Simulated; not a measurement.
# Sc, PBE: a self-consistent calculation at fixed positions

Program: an electronic-structure code (development build), plane waves with its own PAW datasets. The system is an isolated atom, molecule or cluster in a periodic box.

## Input

Lengths are in Å, energies in eV and positions fractional. Keys for the starting density, mixing and convergence are left out.

```yaml
crystal:
  lattice:
    - [7.161702, 0.0, 0.0]
    - [0.0, 7.161702, 0.0]
    - [0.0, 0.0, 7.161702]
  atoms:
    - { symbol: Sc, position: [0.5, 0.5, 0.5], spin: 1.0 }
kpoints:
  mp_grid: { grid: [1, 1, 1], shift: [0.0, 0.0, 0.0] }
magnetization:
  spin_polarized: true
scf:
  occupations: { method: gaussian, width: 0.0151 }
hamiltonian:
  pseudopotentials: { kind: paw }
  xc: pbe
basis:
  ecutwfc: 420
```

## Result

- Free energy: -2132.1122 eV per cell, -2132.1122 eV per atom (its zero depends on the PAW datasets)
- Energy extrapolated to zero smearing: -2132.1122 eV per cell
- Valence electrons: 11
- k-points at the start of the run: 1 (the crystal's symmetry wasn't imposed)
- Spin: collinear
- Total spin moment of the cell: about 1.0 μB

Electrons near each atom are the smooth valence density's integral over a sphere (radii in Å: Sc 1.40). The spheres may overlap, only waves up to 11 Å⁻¹ are summed, and the values aren't ionic charges. The spin moments are the program's own, from other spheres that don't overlap.

| Atom | Electrons | Spin moment, μB |
|---|---|---|
| Sc 1 | 9.21 | 0.99 |

Long-wave Fourier components of the smooth valence density, as its integral over the cell times exp(-iG·r), in electrons:

| h k l | d, Å | Re | Im |
|---|---|---|---|
| 0 0 1 | 7.162 | -9.49 | 0.00 |
| 0 1 0 | 7.162 | -9.49 | 0.00 |
| 1 0 0 | 7.162 | -9.50 | 0.00 |
| 0 1 1 | 5.064 | 8.44 | 0.00 |
| 0 1 -1 | 5.064 | 8.44 | 0.00 |
| 1 0 1 | 5.064 | 8.48 | 0.00 |
| 1 0 -1 | 5.064 | 8.48 | 0.00 |
| 1 1 0 | 5.064 | 8.48 | 0.00 |
| 1 -1 0 | 5.064 | 8.48 | 0.00 |
| 1 1 1 | 4.135 | -7.70 | 0.00 |
| 1 1 -1 | 4.135 | -7.70 | 0.00 |
| 1 -1 1 | 4.135 | -7.70 | 0.00 |
| 1 -1 -1 | 4.135 | -7.70 | 0.00 |
| 0 0 2 | 3.581 | 7.17 | 0.00 |

This state isn't known to be the ground state.
